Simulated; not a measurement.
# O4K4Ag4, a composed functional: a self-consistent calculation at fixed positions

Program: an electronic-structure code (development build), plane waves with its own PAW datasets. The cell matches entry 1509421 of the Crystallography Open Database, at 1.024 times its volume per atom.

## Input

Lengths are in Å, energies in eV and positions fractional. Keys for the starting density, mixing and convergence are left out.

```yaml
crystal:
  lattice:
    - [-5.00175724, 5.00175724, 2.75058851]
    - [5.00175724, -5.00175724, 2.75058851]
    - [5.00175724, 5.00175724, -2.75058851]
  atoms:
    - { symbol: O, position: [0.0, 0.2944, 0.2944] }
    - { symbol: O, position: [0.2944, 0.0, 0.2944] }
    - { symbol: O, position: [0.0, 0.7056, 0.7056] }
    - { symbol: O, position: [0.7056, 0.0, 0.7056] }
    - { symbol: K, position: [0.5, 0.1772, 0.6772] }
    - { symbol: K, position: [0.1772, 0.5, 0.6772] }
    - { symbol: K, position: [0.5, 0.8228, 0.3228] }
    - { symbol: K, position: [0.8228, 0.5, 0.3228] }
    - { symbol: Ag, position: [0.1478, 0.1478, 0.2956] }
    - { symbol: Ag, position: [0.1478, 0.8522, 0.0] }
    - { symbol: Ag, position: [0.8522, 0.8522, 0.7044] }
    - { symbol: Ag, position: [0.8522, 0.1478, 0.0] }
kpoints:
  mp_grid: { grid: [4, 4, 3], shift: [0.0, 0.0, 0.5] }
magnetization:
  spin_polarized: false
scf:
  occupations: { method: fermi_dirac }
  lower_state_search: "off"
hamiltonian:
  pseudopotentials: { kind: paw }
  xc: { exchange: { slater: 0.63, rpbe: 0.37 }, correlation: lyp }
basis:
  ecutwfc: 420
```

## Result

- Free energy: -38124.7216 eV per cell, -3177.0601 eV per atom (its zero depends on the PAW datasets)
- Energy extrapolated to zero smearing: -38124.7215 eV per cell
- Valence electrons: 136
- k-points at the start of the run: 17
- Spin: not polarised

Electrons near each atom are the smooth valence density's integral over a sphere (radii in Å: O 0.95, K 1.40, Ag 1.40). The spheres may overlap, only waves up to 11 Å⁻¹ are summed, and the values aren't ionic charges.

| Atom | Electrons |
|---|---|
| O 1 | 5.54 |
| O 2 | 5.54 |
| O 3 | 5.54 |
| O 4 | 5.54 |
| K 5 | 7.86 |
| K 6 | 7.86 |
| K 7 | 7.86 |
| K 8 | 7.86 |
| Ag 9 | 18.13 |
| Ag 10 | 18.13 |
| Ag 11 | 18.13 |
| Ag 12 | 18.13 |

Long-wave Fourier components of the smooth valence density, as the integral over the cell of the density times exp(-iG·r), in electrons:

| h k l | d, Å | Re | Im |
|---|---|---|---|
| 0 0 1 | 7.074 | 4.73 | 0.00 |
| 1 -1 0 | 7.074 | 4.73 | 0.00 |
| 1 -1 1 | 5.002 | -11.2 | 0.00 |
| 1 -1 -1 | 5.002 | -11.2 | 0.00 |
| 0 1 0 | 4.820 | 38.7 | 0.00 |
| 0 1 -1 | 4.820 | 38.7 | 0.00 |
| 1 0 0 | 4.820 | 38.7 | 0.00 |
| 1 0 -1 | 4.820 | 38.7 | 0.00 |
| 0 0 2 | 3.537 | -26.3 | 0.00 |
| 2 -2 0 | 3.537 | -26.3 | 0.00 |
| 0 1 1 | 3.471 | -8.34 | 0.00 |
| 0 1 -2 | 3.471 | -8.34 | 0.00 |
| 1 0 1 | 3.471 | -8.34 | 0.00 |
| 1 0 -2 | 3.471 | -8.34 | 0.00 |

This state isn't known to be the ground state.
